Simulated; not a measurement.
# Te2O8K2, PBE: a self-consistent calculation at fixed positions

Program: an electronic-structure code (development build), plane waves with its own PAW datasets. The cell is disordered. It was generated, and needn't be a real material.

## Input

Lengths are in Å, energies in eV and positions fractional. Keys for the starting density, mixing and convergence are left out.

```yaml
crystal:
  lattice:
    - [5.427403, -0.13007, 0.823585]
    - [-0.206668, 5.474772, 0.186354]
    - [1.393112, 0.940866, 7.040443]
  atoms:
    - { symbol: Te, position: [0.352798, 0.67529, 0.016206] }
    - { symbol: Te, position: [0.785066, 0.439154, 0.800383] }
    - { symbol: O, position: [0.286092, 0.419116, 0.753289] }
    - { symbol: O, position: [0.577115, 0.98166, 0.72141] }
    - { symbol: O, position: [0.928265, 0.787999, 0.042749] }
    - { symbol: O, position: [0.321399, 0.036704, 0.198012] }
    - { symbol: O, position: [0.079815, 0.547888, 0.454038] }
    - { symbol: O, position: [0.52527, 0.809138, 0.334346] }
    - { symbol: O, position: [0.231687, 0.086664, 0.962101] }
    - { symbol: O, position: [0.542332, 0.691814, 0.59721] }
    - { symbol: K, position: [0.123777, 0.996722, 0.618118] }
    - { symbol: K, position: [0.815646, 0.28255, 0.254714] }
kpoints:
  mp_grid: { grid: [4, 4, 3], shift: [0.5, 0.0, 0.0] }
magnetization:
  spin_polarized: false
scf:
  occupations: { method: fermi_dirac }
  lower_state_search: "off"
hamiltonian:
  pseudopotentials: { kind: paw }
  xc: pbe
basis:
  ecutwfc: 420
```

## Result

- Free energy: -21550.8005 eV per cell, -1795.9000 eV per atom (its zero depends on the PAW datasets)
- Energy extrapolated to zero smearing: -21550.6737 eV per cell
- Valence electrons: 98
- k-points at the start of the run: 24
- Spin: not polarised

Electrons near each atom are the smooth valence density's integral over a sphere (radii in Å: Te 1.40, O 0.95, K 1.40). The spheres may overlap, only waves up to 11 Å⁻¹ are summed, and the values aren't ionic charges.

| Atom | Electrons |
|---|---|
| Te 1 | 13.63 |
| Te 2 | 13.76 |
| O 3 | 5.28 |
| O 4 | 5.32 |
| O 5 | 5.30 |
| O 6 | 5.28 |
| O 7 | 5.31 |
| O 8 | 5.21 |
| O 9 | 5.27 |
| O 10 | 5.23 |
| K 11 | 7.88 |
| K 12 | 7.84 |

Long-wave Fourier components of the smooth valence density, as its integral over the cell times exp(-iG·r), in electrons:

| h k l | d, Å | Re | Im |
|---|---|---|---|
| 0 0 1 | 6.707 | 11.0 | 11.7 |
| 0 1 0 | 5.379 | -5.40 | 10.9 |
| 1 0 0 | 5.143 | -5.41 | -7.08 |
| 1 0 1 | 5.003 | -6.55 | -7.31 |
| 0 1 1 | 4.636 | 1.29 | -5.88 |
| 1 -1 0 | 3.952 | -11.7 | 1.26 |
| 0 1 -1 | 3.862 | -5.09 | 11.1 |
| 1 1 1 | 3.711 | 10.5 | -1.60 |
| 1 -1 1 | 3.618 | 4.41 | 1.32 |
| 1 0 -1 | 3.533 | 1.34 | -4.84 |
| 1 1 0 | 3.519 | 3.62 | -21.6 |
| 1 0 2 | 3.399 | -3.22 | -17.9 |
| 0 0 2 | 3.354 | -4.73 | -3.31 |
| 1 -1 -1 | 3.226 | -4.05 | -12.4 |

This state isn't known to be the ground state.
